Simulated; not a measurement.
# N2Cu4, a composed functional: a self-consistent calculation at fixed positions

Program: an electronic-structure code (development build), plane waves with its own PAW datasets. The cell is a known structure type with other elements put in, then strained and with its atoms displaced. It was generated, and needn't be a real material.

## Input

Lengths are in Å, energies in eV and positions fractional. Keys for the starting density, mixing and convergence are left out.

```yaml
crystal:
  lattice:
    - [2.671797, 0.018097, -0.004116]
    - [0.031341, 4.765397, 0.02456]
    - [-0.006576, 0.02266, 4.421108]
  atoms:
    - { symbol: "N", position: [0.002252, 0.988823, 0.006724] }
    - { symbol: "N", position: [0.507801, 0.493779, 0.484001] }
    - { symbol: Cu, position: [0.99274, 0.35617, 0.248795], spin: 1.0 }
    - { symbol: Cu, position: [0.481677, 0.166939, 0.744691], spin: 1.0 }
    - { symbol: Cu, position: [0.995146, 0.642551, 0.754638], spin: 1.0 }
    - { symbol: Cu, position: [0.475847, 0.839314, 0.267482], spin: 1.0 }
kpoints:
  mp_grid: { grid: [4, 2, 2], shift: [0, 0, 0] }
magnetization:
  spin_polarized: true
scf:
  occupations: { method: fermi_dirac }
hamiltonian:
  pseudopotentials: { kind: paw }
  xc:
    exchange: hjs_pbesol
    correlation: pbesol
    exx: { coeff: 0.295, omega: 0.219 }
basis:
  ecutwfc: 420
```

## Result

The hybrid ran on the mesh above. Its free energy and density were then corrected to a 7×4×4 mesh, by adding the change that a PBEsol run showed between the two meshes.

- Free energy: -27155.5458 eV per cell, -4525.9243 eV per atom (its zero depends on the PAW datasets)
- Valence electrons: 86
- k-points at the start of the run: 12
- Spin: collinear
- Total spin moment of the cell: about 1.2 μB

Electrons near each atom are the smooth valence density's integral over a sphere (radii in Å: N 1.02, Cu 1.40). The spheres may overlap, only waves up to 11 Å⁻¹ are summed, and the values aren't ionic charges. The spin moments are the program's own, from other spheres that don't overlap.

| Atom | Electrons | Spin moment, μB |
|---|---|---|
| N 1 | 4.99 | 0.22 |
| N 2 | 5.20 | 0.21 |
| Cu 3 | 19.67 | 0.23 |
| Cu 4 | 19.36 | 0.17 |
| Cu 5 | 19.35 | 0.16 |
| Cu 6 | 19.56 | 0.24 |

Long-wave Fourier components of the smooth valence density, as its integral over the cell times exp(-iG·r), in electrons:

| h k l | d, Å | Re | Im |
|---|---|---|---|
| 0 1 0 | 4.765 | -3.60 | -0.28 |
| 0 0 1 | 4.421 | -1.74 | -0.48 |
| 0 1 1 | 3.258 | 7.82 | -0.67 |
| 0 1 -1 | 3.224 | 3.48 | 0.04 |
| 1 0 0 | 2.672 | 0.24 | -2.52 |
| 0 2 0 | 2.382 | -12.7 | 0.98 |
| 1 1 0 | 2.344 | -23.1 | -1.97 |
| 1 -1 0 | 2.317 | -24.0 | -3.09 |
| 1 0 -1 | 2.290 | 7.59 | 0.08 |
| 1 0 1 | 2.283 | 7.07 | 0.14 |
| 0 0 2 | 2.211 | -44.2 | 2.69 |
| 0 2 1 | 2.106 | 44.7 | -1.96 |
| 0 2 -1 | 2.088 | -43.1 | 0.06 |
| 1 1 1 | 2.073 | -38.2 | -2.24 |

This state isn't known to be the ground state.
